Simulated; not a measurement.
# TbRu3B2, PBE: a self-consistent calculation at fixed positions

Program: an electronic-structure code (development build), plane waves with its own PAW datasets. The cell is disordered. It was generated, and needn't be a real material.

## Input

Lengths are in Å, energies in eV and positions fractional. Keys for the starting density, mixing and convergence are left out.

```yaml
crystal:
  lattice:
    - [4.262702, 0.057662, -0.596323]
    - [0.106863, 4.38229, 0.051082]
    - [-0.03047, -0.627284, 4.24467]
  atoms:
    - { symbol: Tb, position: [0.53757, 0.630918, 0.530979] }
    - { symbol: Ru, position: [0.537756, 0.176264, 0.867472] }
    - { symbol: Ru, position: [0.091476, 0.648584, 0.925912] }
    - { symbol: Ru, position: [0.268529, 0.101535, 0.295103] }
    - { symbol: B, position: [0.926732, 0.002595, 0.56669] }
    - { symbol: B, position: [0.830579, 0.257573, 0.286075] }
kpoints:
  mp_grid: { grid: [4, 4, 4], shift: [0.0, 0.0, 0.0] }
magnetization:
  spin_polarized: false
scf:
  occupations: { method: fermi_dirac }
  lower_state_search: "off"
hamiltonian:
  pseudopotentials: { kind: paw }
  xc: pbe
basis:
  ecutwfc: 420
```

## Result

- Free energy: -27882.6890 eV per cell, -4647.1148 eV per atom (its zero depends on the PAW datasets)
- Energy extrapolated to zero smearing: -27882.3644 eV per cell
- Valence electrons: 73
- k-points at the start of the run: 36
- Spin: not polarised

Electrons near each atom are the smooth valence density's integral over a sphere (radii in Å: Tb 1.40, Ru 1.40, B 1.15). The spheres may overlap, only waves up to 11 Å⁻¹ are summed, and the values aren't ionic charges.

| Atom | Electrons |
|---|---|
| Tb 1 | 17.62 |
| Ru 2 | 15.63 |
| Ru 3 | 15.16 |
| Ru 4 | 15.89 |
| B 5 | 2.97 |
| B 6 | 3.28 |

Long-wave Fourier components of the smooth valence density, as its integral over the cell times exp(-iG·r), in electrons:

| h k l | d, Å | Re | Im |
|---|---|---|---|
| 0 1 0 | 4.343 | 0.10 | 0.15 |
| 1 0 0 | 4.258 | -14.4 | -9.89 |
| 0 0 1 | 4.208 | -0.73 | 4.46 |
| 0 1 -1 | 3.242 | 8.27 | 2.62 |
| 1 0 -1 | 3.232 | 20.3 | 0.67 |
| 1 1 0 | 3.066 | -1.17 | 1.77 |
| 1 -1 0 | 3.016 | -0.77 | -11.5 |
| 0 1 1 | 2.842 | -3.25 | -12.5 |
| 1 0 1 | 2.800 | 2.85 | -8.03 |
| 1 1 -1 | 2.746 | 9.13 | 19.9 |
| 1 -1 -1 | 2.463 | -17.9 | -2.29 |
| 1 -1 1 | 2.440 | -21.0 | -18.2 |
| 1 1 1 | 2.276 | -17.4 | 23.5 |
| 0 2 0 | 2.172 | -4.68 | -26.2 |

This state isn't known to be the ground state.
